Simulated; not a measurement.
# TbMo6Se8, r2SCAN: a self-consistent calculation at fixed positions

Program: an electronic-structure code (development build), plane waves with its own PAW datasets. The cell is a known structure type with other elements put in, then strained and with its atoms displaced. It was generated, and needn't be a real material.

## Input

Lengths are in Å, energies in eV and positions fractional. Keys for the starting density, mixing and convergence are left out.

```yaml
crystal:
  lattice:
    - [4.770787, 2.740066, 4.153026]
    - [-4.678215, 2.771662, 4.019566]
    - [0.073649, -5.456754, 4.048063]
  atoms:
    - { symbol: Tb, position: [0.025922, 0.985398, 0.989626] }
    - { symbol: Mo, position: [0.430068, 0.227428, 0.571042] }
    - { symbol: Mo, position: [0.562732, 0.439063, 0.231745] }
    - { symbol: Mo, position: [0.210484, 0.538063, 0.412032] }
    - { symbol: Mo, position: [0.589334, 0.7518, 0.414155] }
    - { symbol: Mo, position: [0.491059, 0.602798, 0.756678] }
    - { symbol: Mo, position: [0.792397, 0.42598, 0.569597] }
    - { symbol: Se, position: [0.16019, 0.333153, 0.731346] }
    - { symbol: Se, position: [0.761354, 0.078348, 0.380859] }
    - { symbol: Se, position: [0.359821, 0.782312, 0.139305] }
    - { symbol: Se, position: [0.884986, 0.638286, 0.233746] }
    - { symbol: Se, position: [0.197099, 0.849423, 0.650709] }
    - { symbol: Se, position: [0.642445, 0.233742, 0.910934] }
    - { symbol: Se, position: [0.251954, 0.278805, 0.256183] }
    - { symbol: Se, position: [0.763468, 0.786784, 0.759384] }
kpoints:
  mp_grid: { grid: [3, 3, 3], shift: [0.0, 0.0, 0.0] }
magnetization:
  spin_polarized: false
scf:
  occupations: { method: fermi_dirac, width: 0.0188 }
  lower_state_search: standard
hamiltonian:
  pseudopotentials: { kind: paw }
  xc: r2scan
basis:
  ecutwfc: 500
```

## Result

- Free energy: -83587.7870 eV per cell, -5572.5191 eV per atom (its zero depends on the PAW datasets)
- Energy extrapolated to zero smearing: -83587.7785 eV per cell
- Valence electrons: 231
- k-points at the start of the run: 14
- Spin: not polarised

Electrons near each atom are the smooth valence density's integral over a sphere (radii in Å: Tb 1.40, Mo 1.40, Se 1.40). The spheres may overlap, only waves up to 11 Å⁻¹ are summed, and the values aren't ionic charges.

| Atom | Electrons |
|---|---|
| Tb 1 | 16.79 |
| Mo 2 | 12.86 |
| Mo 3 | 12.83 |
| Mo 4 | 13.18 |
| Mo 5 | 12.95 |
| Mo 6 | 12.72 |
| Mo 7 | 12.55 |
| Se 8 | 15.46 |
| Se 9 | 15.16 |
| Se 10 | 15.21 |
| Se 11 | 15.29 |
| Se 12 | 15.13 |
| Se 13 | 15.08 |
| Se 14 | 15.81 |
| Se 15 | 15.32 |

Long-wave Fourier components of the smooth valence density, as its integral over the cell times exp(-iG·r), in electrons:

| h k l | d, Å | Re | Im |
|---|---|---|---|
| 1 0 0 | 6.880 | -15.2 | 0.73 |
| 0 0 1 | 6.786 | -22.0 | -2.67 |
| 0 1 0 | 6.755 | -15.7 | 4.89 |
| 1 0 1 | 4.948 | 8.78 | 4.06 |
| 1 1 0 | 4.923 | 10.6 | 7.73 |
| 0 1 1 | 4.825 | 22.0 | 11.7 |
| 0 1 -1 | 4.751 | 17.0 | -5.97 |
| 1 -1 0 | 4.723 | 23.8 | -1.14 |
| 1 0 -1 | 4.723 | 10.3 | -3.75 |
| 1 1 1 | 4.072 | 29.3 | -0.48 |
| 1 -1 1 | 3.916 | 12.3 | -4.63 |
| 1 1 -1 | 3.903 | 17.4 | -10.0 |
| 1 -1 -1 | 3.839 | 4.04 | -16.0 |
| 2 0 0 | 3.440 | -31.8 | -12.5 |

This state isn't known to be the ground state.
